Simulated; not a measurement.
# Fe2, PBE: a self-consistent calculation at fixed positions

Program: an electronic-structure code (development build), plane waves with its own PAW datasets. The cell is a known structure type with other elements put in, at an estimated volume. It was generated, and needn't be a real material.

## Input

Lengths are in Å, energies in eV and positions fractional. Keys for the starting density, mixing and convergence are left out.

```yaml
crystal:
  lattice:
    - [2.56888641, 0.03101132, -0.17758175]
    - [0.03240437, 2.50705169, -0.04387404]
    - [-0.21171962, 0.0570088, 3.64526412]
  atoms:
    - { symbol: Fe, position: [0.988435447, 0.985591334, 0.992818377], spin: 3.93, spin_axis: [0.0, 0.0, 1.0] }
    - { symbol: Fe, position: [0.509959125, 0.495402619, 0.509936626], spin: 3.93, spin_axis: [0.83367, 0.0, 0.55227] }
kpoints:
  mp_grid: { grid: [7, 7, 5], shift: [0.0, 0.5, 0.5] }
magnetization:
  noncollinear: true
  spin_orbit: false
scf:
  occupations: { method: gaussian, width: 0.0282 }
hamiltonian:
  pseudopotentials: { kind: paw }
  xc: pbe
basis:
  ecutwfc: 420
```

## Result

The moments were held by a constraint that the input above leaves out: spin_locking {"lock_directions": true}.

- Free energy: -8960.5692 eV per cell, -4480.2846 eV per atom (its zero depends on the PAW datasets)
- Energy extrapolated to zero smearing: -8960.5685 eV per cell
- Valence electrons: 32
- k-points at the start of the run: 123
- Spin: spinor wavefunctions
- Total spin moment of the cell: about (1.9, 0.0, 3.4) μB

Electrons near each atom are the smooth valence density's integral over a sphere (radii in Å: Fe 1.40). The spheres may overlap, only waves up to 11 Å⁻¹ are summed, and the values aren't ionic charges. The spin moments are the program's own, under a smooth weight round each atom that overlaps its neighbours', so an atom can show some of a neighbour's spin and they needn't add up to the total.

| Atom | Electrons | Spin moment (x, y, z), μB |
|---|---|---|
| Fe 1 | 16.00 | 0.03, 0.00, 2.17 |
| Fe 2 | 16.00 | 1.79, 0.00, 1.22 |

Long-wave Fourier components of the smooth valence density, as its integral over the cell times exp(-iG·r), in electrons:

| h k l | d, Å | Re | Im |
|---|---|---|---|
| 0 0 1 | 3.623 | 0.01 | 1.36 |
| 1 0 0 | 2.554 | -0.01 | 1.40 |
| 0 1 0 | 2.507 | -0.04 | 0.63 |
| 1 0 -1 | 2.224 | 18.4 | 0.25 |
| 0 1 1 | 2.062 | 17.1 | 0.87 |
| 0 1 -1 | 2.061 | 17.1 | 1.17 |
| 1 0 1 | 1.973 | 16.3 | -0.06 |
| 1 1 0 | 1.813 | 14.9 | 0.97 |
| 0 0 2 | 1.811 | 15.0 | -0.26 |
| 1 -1 0 | 1.766 | 14.6 | -0.80 |
| 1 1 -1 | 1.682 | -0.05 | 0.61 |
| 1 -1 -1 | 1.645 | -0.01 | -0.23 |
| 1 0 -2 | 1.574 | 0.01 | -0.52 |
| 1 1 1 | 1.566 | -0.11 | 1.90 |
